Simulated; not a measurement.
# Cr2O6B2Si, PBE: a self-consistent calculation at fixed positions

Program: an electronic-structure code (development build), plane waves with its own PAW datasets. The cell is a crystal's, with a point defect. It was generated, and needn't be a real material.

## Input

Lengths are in Å, energies in eV and positions fractional. Keys for the starting density, mixing and convergence are left out.

```yaml
crystal:
  lattice:
    - [2.281051, 4.110754, 0.023808]
    - [-2.481182, 4.2263, 0.130783]
    - [-0.044249, -2.68644, 4.814257]
  atoms:
    - { symbol: Cr, position: [0.003454, 0.997961, 0.004481] }
    - { symbol: Cr, position: [0.503951, 0.500423, 0.506353] }
    - { symbol: O, position: [0.951652, 0.231847, 0.740048] }
    - { symbol: O, position: [0.552105, 0.956839, 0.751032] }
    - { symbol: O, position: [0.244508, 0.558339, 0.755965] }
    - { symbol: O, position: [0.06942, 0.744096, 0.254999] }
    - { symbol: O, position: [0.456114, 0.056309, 0.253289] }
    - { symbol: O, position: [0.734615, 0.445803, 0.254754] }
    - { symbol: B, position: [0.226796, 0.271928, 0.746153] }
    - { symbol: B, position: [0.748027, 0.749201, 0.257714] }
    - { symbol: Si, position: [0.227932, 0.150808, 0.438679] }
kpoints:
  mp_grid: { grid: [5, 5, 4], shift: [0.5, 0.5, 0.5] }
magnetization:
  spin_polarized: false
scf:
  occupations: { method: fermi_dirac }
  lower_state_search: "off"
hamiltonian:
  pseudopotentials: { kind: paw }
  xc: pbe
basis:
  ecutwfc: 420
```

## Result

- Free energy: -11101.7853 eV per cell, -1009.2532 eV per atom (its zero depends on the PAW datasets)
- Energy extrapolated to zero smearing: -11101.6167 eV per cell
- Valence electrons: 74
- k-points at the start of the run: 50
- Spin: not polarised

Electrons near each atom are the smooth valence density's integral over a sphere (radii in Å: Cr 1.40, O 0.95, B 1.15, Si 1.40). The spheres may overlap, only waves up to 11 Å⁻¹ are summed, and the values aren't ionic charges.

| Atom | Electrons |
|---|---|
| Cr 1 | 13.99 |
| Cr 2 | 14.01 |
| O 3 | 5.87 |
| O 4 | 5.80 |
| O 5 | 5.85 |
| O 6 | 5.81 |
| O 7 | 6.05 |
| O 8 | 5.81 |
| B 9 | 5.32 |
| B 10 | 4.14 |
| Si 11 | 6.16 |

Long-wave Fourier components of the smooth valence density, as its integral over the cell times exp(-iG·r), in electrons:

| h k l | d, Å | Re | Im |
|---|---|---|---|
| 0 0 1 | 4.860 | -2.92 | -0.50 |
| 0 1 0 | 4.112 | 1.35 | -1.85 |
| 1 1 -1 | 3.965 | 1.77 | 1.84 |
| 1 0 0 | 3.880 | 0.09 | -2.34 |
| 1 1 0 | 3.672 | 14.5 | -0.72 |
| 1 0 -1 | 3.569 | 14.3 | 0.35 |
| 0 1 -1 | 3.562 | 13.8 | 2.01 |
| 0 1 1 | 2.838 | 22.5 | 1.00 |
| 1 1 -2 | 2.695 | 21.4 | 0.20 |
| 1 0 1 | 2.682 | 21.4 | 0.43 |
| 1 2 -1 | 2.447 | 7.42 | -0.43 |
| 0 0 2 | 2.430 | -7.84 | -0.54 |
| 1 1 1 | 2.430 | 0.36 | 0.48 |
| 1 0 -2 | 2.389 | 0.05 | 0.41 |

This state isn't known to be the ground state.
